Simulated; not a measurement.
# PtOF6, r2SCAN: a self-consistent calculation at fixed positions

Program: an electronic-structure code (development build), plane waves with its own PAW datasets. The cell is a known structure type with other elements put in, then strained and with its atoms displaced. It was generated, and needn't be a real material.

## Input

Lengths are in Å, energies in eV and positions fractional. Keys for the starting density, mixing and convergence are left out.

```yaml
crystal:
  lattice:
    - [4.793897, 0.128254, -0.151814]
    - [-2.285877, 4.308444, 0.081326]
    - [-0.213818, -2.909283, 4.37045]
  atoms:
    - { symbol: Pt, position: [0.979641, 0.976721, 0.94505] }
    - { symbol: O, position: [0.474279, 0.04403, 0.50796] }
    - { symbol: F, position: [0.215861, 0.872162, 0.748039] }
    - { symbol: F, position: [0.868588, 0.117079, 0.7435] }
    - { symbol: F, position: [0.654844, 0.540047, 0.725604] }
    - { symbol: F, position: [0.780213, 0.095226, 0.169445] }
    - { symbol: F, position: [0.17524, 0.935558, 0.285291] }
    - { symbol: F, position: [0.341556, 0.477939, 0.266423] }
kpoints:
  mp_grid: { grid: [5, 5, 4], shift: [0.5, 0.5, 0.0] }
magnetization:
  spin_polarized: false
scf:
  occupations: { method: fermi_dirac, width: 0.1071 }
  lower_state_search: "off"
hamiltonian:
  pseudopotentials: { kind: paw }
  xc: r2scan
basis:
  ecutwfc: 500
```

## Result

- Free energy: -17943.5225 eV per cell, -2242.9403 eV per atom (its zero depends on the PAW datasets)
- Energy extrapolated to zero smearing: -17943.4117 eV per cell
- Valence electrons: 66
- k-points at the start of the run: 51
- Spin: not polarised

Electrons near each atom are the smooth valence density's integral over a sphere (radii in Å: Pt 1.40, O 0.95, F 0.96). The spheres may overlap, only waves up to 11 Å⁻¹ are summed, and the values aren't ionic charges.

| Atom | Electrons |
|---|---|
| Pt 1 | 20.27 |
| O 2 | 5.33 |
| F 3 | 6.94 |
| F 4 | 6.95 |
| F 5 | 6.95 |
| F 6 | 7.01 |
| F 7 | 6.73 |
| F 8 | 6.71 |

Long-wave Fourier components of the smooth valence density, as its integral over the cell times exp(-iG·r), in electrons:

| h k l | d, Å | Re | Im |
|---|---|---|---|
| 0 0 1 | 4.367 | 7.40 | 5.61 |
| 0 1 -1 | 4.138 | 14.0 | -2.94 |
| 1 0 0 | 4.013 | 10.4 | -0.13 |
| 1 -1 0 | 3.983 | 11.7 | -0.95 |
| 1 0 -1 | 3.682 | 25.3 | 0.28 |
| 0 1 0 | 3.643 | 23.5 | 0.39 |
| 1 -1 1 | 3.393 | 19.3 | 8.11 |
| 1 -1 -1 | 2.635 | 4.50 | 2.57 |
| 0 1 -2 | 2.614 | 10.5 | -4.94 |
| 1 1 -1 | 2.547 | 1.54 | -0.26 |
| 1 0 1 | 2.537 | 5.25 | 8.80 |
| 1 -2 1 | 2.431 | 0.84 | 2.33 |
| 2 -1 0 | 2.391 | -3.27 | 4.52 |
| 1 0 -2 | 2.293 | -5.42 | -2.71 |

This state isn't known to be the ground state.
